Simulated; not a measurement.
# Os2Ga4, r2SCAN: a self-consistent calculation at fixed positions

Program: an electronic-structure code (development build), plane waves with its own PAW datasets. The cell matches entry 1522721 of the Crystallography Open Database, at 0.995 times its volume per atom.

## Input

Lengths are in Å, energies in eV and positions fractional. Keys for the starting density, mixing and convergence are left out.

```yaml
crystal:
  lattice:
    - [0.0, 2.36635946, 4.36678189]
    - [4.11466976, 0.0, 4.36678189]
    - [4.11466976, 2.36635946, 0.0]
  atoms:
    - { symbol: Os, position: [0.0, 0.0, 0.0] }
    - { symbol: Os, position: [0.25, 0.25, 0.25] }
    - { symbol: Ga, position: [0.67, 0.33, 0.33] }
    - { symbol: Ga, position: [0.33, 0.67, 0.67] }
    - { symbol: Ga, position: [0.58, 0.92, 0.92] }
    - { symbol: Ga, position: [0.92, 0.58, 0.58] }
kpoints:
  mp_grid: { grid: [5, 5, 5], shift: [0.0, 0.5, 0.5] }
magnetization:
  spin_polarized: false
scf:
  occupations: { method: fermi_dirac, width: 0.0183 }
  lower_state_search: "off"
hamiltonian:
  pseudopotentials: { kind: paw }
  xc: r2scan
basis:
  ecutwfc: 500
```

## Result

- Free energy: -37957.5361 eV per cell, -6326.2560 eV per atom (its zero depends on the PAW datasets)
- Energy extrapolated to zero smearing: -37957.5361 eV per cell
- Valence electrons: 84
- k-points at the start of the run: 27
- Spin: not polarised

Electrons near each atom are the smooth valence density's integral over a sphere (radii in Å: Os 1.40, Ga 1.40). The spheres may overlap, only waves up to 11 Å⁻¹ are summed, and the values aren't ionic charges.

| Atom | Electrons |
|---|---|
| Os 1 | 14.99 |
| Os 2 | 14.99 |
| Ga 3 | 12.50 |
| Ga 4 | 12.50 |
| Ga 5 | 12.50 |
| Ga 6 | 12.50 |

Long-wave Fourier components of the smooth valence density, as its integral over the cell times exp(-iG·r), in electrons:

| h k l | d, Å | Re | Im |
|---|---|---|---|
| 0 0 1 | 3.713 | 1.28 | -1.28 |
| 0 1 0 | 3.713 | 1.28 | -1.28 |
| 1 0 0 | 3.713 | 1.28 | -1.28 |
| 1 1 1 | 3.713 | 1.28 | 1.28 |
| 1 0 -1 | 2.995 | -1.19 | 0.00 |
| 1 2 1 | 2.995 | -1.19 | 0.00 |
| 1 1 -1 | 2.374 | -0.78 | 0.78 |
| 1 2 0 | 2.374 | -0.78 | -0.78 |
| 2 1 0 | 2.374 | -0.78 | -0.78 |
| 2 2 1 | 2.374 | -0.78 | 0.78 |
| 0 1 2 | 2.290 | 21.8 | 21.8 |
| 0 2 1 | 2.290 | 21.8 | 21.8 |
| 1 2 2 | 2.290 | 21.8 | -21.8 |
| 1 -1 -1 | 2.290 | 21.8 | 21.8 |

This state isn't known to be the ground state.
